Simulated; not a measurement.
# Cl4V2, PBE: a self-consistent calculation at fixed positions

Program: an electronic-structure code (development build), plane waves with its own PAW datasets. The cell is a known structure type with other elements put in, at an estimated volume. It was generated, and needn't be a real material.

## Input

Lengths are in Å, energies in eV and positions fractional. Keys for the starting density, mixing and convergence are left out.

```yaml
crystal:
  lattice:
    - [3.61177047, 0.0, 5.87941849]
    - [-1.80588524, 3.12788591, 0.0]
    - [3.61177047, 0.0, -5.87941849]
  atoms:
    - { symbol: Cl, position: [0.28165, 0.6667, 0.05165] }
    - { symbol: Cl, position: [0.78165, 0.6667, 0.55165] }
    - { symbol: Cl, position: [0.21835, 0.3333, 0.44835] }
    - { symbol: Cl, position: [0.71835, 0.3333, 0.94835] }
    - { symbol: V, position: [0.0, 0.0, 0.0] }
    - { symbol: V, position: [0.5, 0.0, 0.5] }
kpoints:
  mp_grid: { grid: [3, 6, 3], shift: [0.5, 0.5, 0.5] }
magnetization:
  spin_polarized: false
scf:
  occupations: { method: fermi_dirac, width: 0.0162 }
hamiltonian:
  pseudopotentials: { kind: paw }
  xc: pbe
basis:
  ecutwfc: 420
```

## Result

- Free energy: -10147.4705 eV per cell, -1691.2451 eV per atom (its zero depends on the PAW datasets)
- Energy extrapolated to zero smearing: -10147.4646 eV per cell
- Valence electrons: 54
- k-points at the start of the run: 27
- Spin: not polarised

Electrons near each atom are the smooth valence density's integral over a sphere (radii in Å: Cl 1.28, V 1.40). The spheres may overlap, only waves up to 11 Å⁻¹ are summed, and the values aren't ionic charges.

| Atom | Electrons |
|---|---|
| Cl 1 | 6.26 |
| Cl 2 | 6.26 |
| Cl 3 | 6.26 |
| Cl 4 | 6.26 |
| V 5 | 11.99 |
| V 6 | 11.99 |

Long-wave Fourier components of the smooth valence density, as its integral over the cell times exp(-iG·r), in electrons:

| h k l | d, Å | Re | Im |
|---|---|---|---|
| 1 0 -1 | 5.879 | 25.4 | 0.00 |
| 0 1 0 | 3.128 | 9.75 | 0.00 |
| 1 -1 1 | 3.128 | 9.75 | 0.00 |
| 1 0 1 | 3.128 | 9.75 | 0.00 |
| 2 0 -2 | 2.940 | 3.36 | 0.00 |
| 1 1 -1 | 2.761 | 25.3 | 0.00 |
| 1 -1 -1 | 2.761 | 4.32 | 0.00 |
| 0 1 -2 | 2.761 | 4.33 | 0.00 |
| 2 -1 0 | 2.761 | 25.4 | 0.00 |
| 0 0 2 | 2.761 | 25.4 | 0.00 |
| 2 0 0 | 2.761 | 4.32 | 0.00 |
| 2 1 -2 | 2.142 | 17.3 | 0.00 |
| 2 -1 -2 | 2.142 | 14.2 | 0.00 |
| 1 1 -3 | 2.142 | 14.2 | 0.00 |

This state isn't known to be the ground state.
